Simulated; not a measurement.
# Ge2Ru2Yb, LDA: a self-consistent calculation at fixed positions

Program: an electronic-structure code (development build), plane waves with its own PAW datasets. The cell is a slab in vacuum. It was generated, and needn't be a real material.

## Input

Lengths are in Å, energies in eV and positions fractional. Keys for the starting density, mixing and convergence are left out.

```yaml
crystal:
  lattice:
    - [8.429579, 0.0, 0.0]
    - [-1.041853, -4.084058, 0.0]
    - [0.0, 0.0, 18.44864392]
  atoms:
    - { symbol: Ge, position: [0.521383, 0.753285, 0.50937867] }
    - { symbol: Ge, position: [0.906284, 0.455738, 0.47440914] }
    - { symbol: Ru, position: [0.818835, 0.889568, 0.53926153] }
    - { symbol: Ru, position: [0.596406, 0.278873, 0.46073847] }
    - { symbol: Yb, position: [0.209813, 0.082989, 0.48758462] }
kpoints:
  mp_grid: { grid: [3, 5, 1], shift: [0.5, 0.0, 0.0] }
magnetization:
  spin_polarized: false
scf:
  occupations: { method: gaussian, width: 0.0508 }
  lower_state_search: "off"
hamiltonian:
  pseudopotentials: { kind: paw }
  xc: lda
efield:
  axis: 3
  dipole_correction: true
basis:
  ecutwfc: 420
```

## Result

- Free energy: -33502.4431 eV per cell, -6700.4886 eV per atom (its zero depends on the PAW datasets)
- Energy extrapolated to zero smearing: -33502.4306 eV per cell
- Valence electrons: 84
- k-points at the start of the run: 8
- Spin: not polarised

Electrons near each atom are the smooth valence density's integral over a sphere (radii in Å: Ge 1.40, Ru 1.40, Yb 1.40). The spheres may overlap, only waves up to 11 Å⁻¹ are summed, and the values aren't ionic charges.

| Atom | Electrons |
|---|---|
| Ge 1 | 13.17 |
| Ge 2 | 12.96 |
| Ru 3 | 14.94 |
| Ru 4 | 15.06 |
| Yb 5 | 21.93 |

Long-wave Fourier components of the smooth valence density, as its integral over the cell times exp(-iG·r), in electrons:

| h k l | d, Å | Re | Im |
|---|---|---|---|
| 0 0 1 | 18.449 | -81.6 | -3.24 |
| 0 0 2 | 9.224 | 75.0 | 6.19 |
| 1 0 0 | 8.168 | -2.55 | 9.54 |
| 1 0 1 | 7.469 | 0.65 | -7.17 |
| 1 0 -1 | 7.469 | 4.25 | -10.1 |
| 0 0 3 | 6.149 | -65.3 | -8.62 |
| 1 0 2 | 6.115 | 1.26 | 3.62 |
| 1 0 -2 | 6.115 | -5.61 | 8.81 |
| 1 0 3 | 4.913 | -2.94 | 0.37 |
| 1 0 -3 | 4.913 | 6.55 | -5.73 |
| 0 0 4 | 4.612 | 54.1 | 10.5 |
| 0 1 0 | 4.084 | 12.9 | -5.46 |
| 2 0 0 | 4.084 | -4.83 | -3.83 |
| 1 -1 0 | 4.078 | 9.69 | -11.7 |

This state isn't known to be the ground state.
